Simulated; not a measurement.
# Cm2As2, PBE: a self-consistent calculation at fixed positions

Program: an electronic-structure code (development build), plane waves with its own PAW datasets. The cell is strained, with displaced atoms. It was generated, and needn't be a real material.

## Input

Lengths are in Å, energies in eV and positions fractional. Keys for the starting density, mixing and convergence are left out.

```yaml
crystal:
  lattice:
    - [-3.035294, 6.262035, 3.005919]
    - [2.89128, 0.01995, 2.822004]
    - [2.914655, 3.072411, -0.003425]
  atoms:
    - { symbol: Cm, position: [0.270103, 0.768469, 0.482169] }
    - { symbol: Cm, position: [0.758743, 0.243521, 0.449821] }
    - { symbol: As, position: [0.982955, 0.947255, 0.061322] }
    - { symbol: As, position: [0.489357, 0.518545, 0.972529] }
kpoints:
  mp_grid: { grid: [3, 5, 5], shift: [0.5, 0.5, 0.0] }
magnetization:
  spin_polarized: false
scf:
  occupations: { method: fermi_dirac }
  lower_state_search: "off"
hamiltonian:
  pseudopotentials: { kind: paw }
  xc: pbe
basis:
  ecutwfc: 420
```

## Result

- Free energy: -42096.2671 eV per cell, -10524.0668 eV per atom (its zero depends on the PAW datasets)
- Energy extrapolated to zero smearing: -42095.5812 eV per cell
- Valence electrons: 66
- k-points at the start of the run: 38
- Spin: not polarised

Electrons near each atom are the smooth valence density's integral over a sphere (radii in Å: Cm 1.40, As 1.40). The spheres may overlap, only waves up to 11 Å⁻¹ are summed, and the values aren't ionic charges.

| Atom | Electrons |
|---|---|
| Cm 1 | 15.44 |
| Cm 2 | 15.50 |
| As 3 | 14.21 |
| As 4 | 14.22 |

Long-wave Fourier components of the smooth valence density, as its integral over the cell times exp(-iG·r), in electrons:

| h k l | d, Å | Re | Im |
|---|---|---|---|
| 1 0 0 | 7.026 | -1.17 | 0.67 |
| 1 0 1 | 3.653 | 3.02 | -5.48 |
| 0 1 1 | 3.514 | -3.94 | -1.94 |
| 2 0 0 | 3.513 | 0.13 | 7.91 |
| 0 1 0 | 3.437 | 1.19 | 4.82 |
| 0 0 1 | 3.409 | -0.13 | -6.86 |
| 1 1 1 | 3.398 | 0.73 | 0.13 |
| 1 -1 0 | 3.367 | -0.11 | 0.71 |
| 2 0 1 | 3.095 | 39.5 | 2.00 |
| 1 -1 -1 | 2.938 | 37.6 | -3.15 |
| 1 1 0 | 2.868 | 36.5 | 1.37 |
| 2 -1 0 | 2.749 | 0.10 | -3.43 |
| 2 1 1 | 2.745 | 4.41 | -0.28 |
| 1 0 -1 | 2.695 | -2.15 | 5.75 |

This state isn't known to be the ground state.
